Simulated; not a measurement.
# Ir4Si3C4Gd, RPBE: a self-consistent calculation at fixed positions

Program: an electronic-structure code (development build), plane waves with its own PAW datasets. The system is an isolated atom, molecule or cluster in a periodic box.

## Input

Lengths are in Å, energies in eV and positions fractional. Keys for the starting density, mixing and convergence are left out.

```yaml
crystal:
  lattice:
    - [15.031547, 0.0, 0.0]
    - [0.0, 15.031547, 0.0]
    - [0.0, 0.0, 15.031547]
  atoms:
    - { symbol: Ir, position: [0.375229105, 0.584228401, 0.643446546], spin: 1 }
    - { symbol: Si, position: [0.375229105, 0.65951398, 0.5] }
    - { symbol: Ir, position: [0.375229105, 0.584228401, 0.356553454], spin: 1 }
    - { symbol: Si, position: [0.5, 0.298916322, 0.5] }
    - { symbol: C, position: [0.375229105, 0.465317717, 0.616577715] }
    - { symbol: C, position: [0.375229105, 0.465317717, 0.383422285] }
    - { symbol: Gd, position: [0.5, 0.5, 0.5], spin: 7 }
    - { symbol: Ir, position: [0.624770895, 0.584228401, 0.643446546], spin: 1 }
    - { symbol: Si, position: [0.624770895, 0.65951398, 0.5] }
    - { symbol: Ir, position: [0.624770895, 0.584228401, 0.356553454], spin: 1 }
    - { symbol: C, position: [0.624770895, 0.465317717, 0.616577715] }
    - { symbol: C, position: [0.624770895, 0.465317717, 0.383422285] }
kpoints:
  mp_grid: { grid: [1, 1, 1], shift: [0.0, 0.0, 0.0] }
magnetization:
  spin_polarized: true
scf:
  occupations: { method: fermi_dirac }
hamiltonian:
  pseudopotentials: { kind: paw }
  xc: rpbe
basis:
  ecutwfc: 420
```

## Result

- Free energy: -60040.9711 eV per cell, -5003.4143 eV per atom (its zero depends on the PAW datasets)
- Energy extrapolated to zero smearing: -60040.7764 eV per cell
- Valence electrons: 114
- k-points at the start of the run: 1
- Spin: collinear
- Total spin moment of the cell: about 7.6 μB

Electrons near each atom are the smooth valence density's integral over a sphere (radii in Å: Ir 1.40, Si 1.40, C 1.06, Gd 1.40). The spheres may overlap, only waves up to 11 Å⁻¹ are summed, and the values aren't ionic charges. The spin moments are the program's own, from other spheres that don't overlap.

| Atom | Electrons | Spin moment, μB |
|---|---|---|
| Ir 1 | 16.01 | -0.03 |
| Si 2 | 3.11 | -0.02 |
| Ir 3 | 16.01 | -0.03 |
| Si 4 | 2.60 | 0.93 |
| C 5 | 3.54 | -0.07 |
| C 6 | 3.54 | -0.07 |
| Gd 7 | 15.72 | 6.86 |
| Ir 8 | 16.01 | -0.03 |
| Si 9 | 3.11 | -0.02 |
| Ir 10 | 16.01 | -0.03 |
| C 11 | 3.54 | -0.07 |
| C 12 | 3.54 | -0.07 |

Long-wave Fourier components of the smooth valence density, as its integral over the cell times exp(-iG·r), in electrons:

| h k l | d, Å | Re | Im |
|---|---|---|---|
| 0 0 1 | 15.031 | -81.8 | 0.00 |
| 0 1 0 | 15.031 | -95.4 | 32.7 |
| 1 0 0 | 15.031 | -84.5 | 0.00 |
| 0 1 1 | 10.629 | 67.9 | -20.5 |
| 0 1 -1 | 10.629 | 67.9 | -20.5 |
| 1 0 1 | 10.629 | 62.1 | 0.00 |
| 1 0 -1 | 10.629 | 62.1 | 0.00 |
| 1 1 0 | 10.629 | 70.9 | -21.6 |
| 1 -1 0 | 10.629 | 70.9 | 21.6 |
| 1 1 1 | 8.678 | -51.8 | 13.2 |
| 1 1 -1 | 8.678 | -51.8 | 13.2 |
| 1 -1 1 | 8.678 | -51.8 | -13.2 |
| 1 -1 -1 | 8.678 | -51.8 | -13.2 |
| 0 0 2 | 7.516 | 13.3 | 0.00 |

This state isn't known to be the ground state.
